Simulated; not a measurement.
# N2Ti2I2, LC-ωPBE: a self-consistent calculation at fixed positions

Program: an electronic-structure code (development build), plane waves with its own PAW datasets. The cell is strained, with displaced atoms. It was generated, and needn't be a real material.

## Input

Lengths are in Å, energies in eV and positions fractional. Keys for the starting density, mixing and convergence are left out.

```yaml
crystal:
  lattice:
    - [4.032984, -0.009359, -0.020499]
    - [-0.008348, 3.537105, -0.007251]
    - [-0.046579, -0.018474, 9.000092]
  atoms:
    - { symbol: "N", position: [0.943093, 0.925638, 0.929713], spin: 0.0 }
    - { symbol: "N", position: [0.474848, 0.537585, 0.088895], spin: 0.0 }
    - { symbol: Ti, position: [0.037433, 0.47754, 0.084358], spin: 1.0 }
    - { symbol: Ti, position: [0.488856, 0.009718, 0.908397], spin: 1.0 }
    - { symbol: I, position: [0.982719, 0.921808, 0.336779], spin: 0.0 }
    - { symbol: I, position: [0.520281, 0.535368, 0.669434], spin: 0.0 }
kpoints:
  mp_grid: { grid: [3, 3, 1], shift: [0, 0, 0] }
magnetization:
  spin_polarized: true
scf:
  occupations: { method: fermi_dirac, width: 0.0498 }
hamiltonian:
  pseudopotentials: { kind: paw }
  xc: lc_wpbe
basis:
  ecutwfc: 420
```

## Result

The hybrid ran on the mesh above. Its free energy and density were then corrected to a 5×5×2 mesh, by adding the change that a PBE run showed between the two meshes.

- Free energy: -20795.2569 eV per cell, -3465.8761 eV per atom (its zero depends on the PAW datasets)
- Valence electrons: 68
- k-points at the start of the run: 5
- Spin: collinear, with every site's spin moment under 0.01 μB

Electrons near each atom are the smooth valence density's integral over a sphere (radii in Å: N 1.02, Ti 1.40, I 1.40). The spheres may overlap, only waves up to 11 Å⁻¹ are summed, and the values aren't ionic charges.

| Atom | Electrons |
|---|---|
| N 1 | 4.90 |
| N 2 | 4.88 |
| Ti 3 | 11.27 |
| Ti 4 | 10.98 |
| I 5 | 15.15 |
| I 6 | 15.14 |

Long-wave Fourier components of the smooth valence density, as its integral over the cell times exp(-iG·r), in electrons:

| h k l | d, Å | Re | Im |
|---|---|---|---|
| 0 0 1 | 9.000 | 11.3 | 0.17 |
| 0 0 2 | 4.500 | -0.49 | 0.39 |
| 1 0 0 | 4.033 | -0.33 | 1.09 |
| 1 0 -1 | 3.694 | 1.49 | 22.2 |
| 1 0 1 | 3.666 | -2.18 | -27.6 |
| 0 1 0 | 3.537 | -1.33 | 9.09 |
| 0 1 -1 | 3.297 | -1.82 | 3.48 |
| 0 1 1 | 3.287 | 1.69 | -9.17 |
| 1 0 -2 | 3.019 | 4.15 | -12.2 |
| 0 0 3 | 3.000 | 19.6 | -1.45 |
| 1 0 2 | 2.988 | -0.65 | 8.66 |
| 0 1 -2 | 2.786 | 4.06 | -34.7 |
| 0 1 2 | 2.775 | -2.15 | 29.6 |
| 1 -1 0 | 2.665 | 11.0 | -0.05 |

This state isn't known to be the ground state. A hybrid can settle in a wrong state on a partly filled d or f shell, so these values are doubtful.
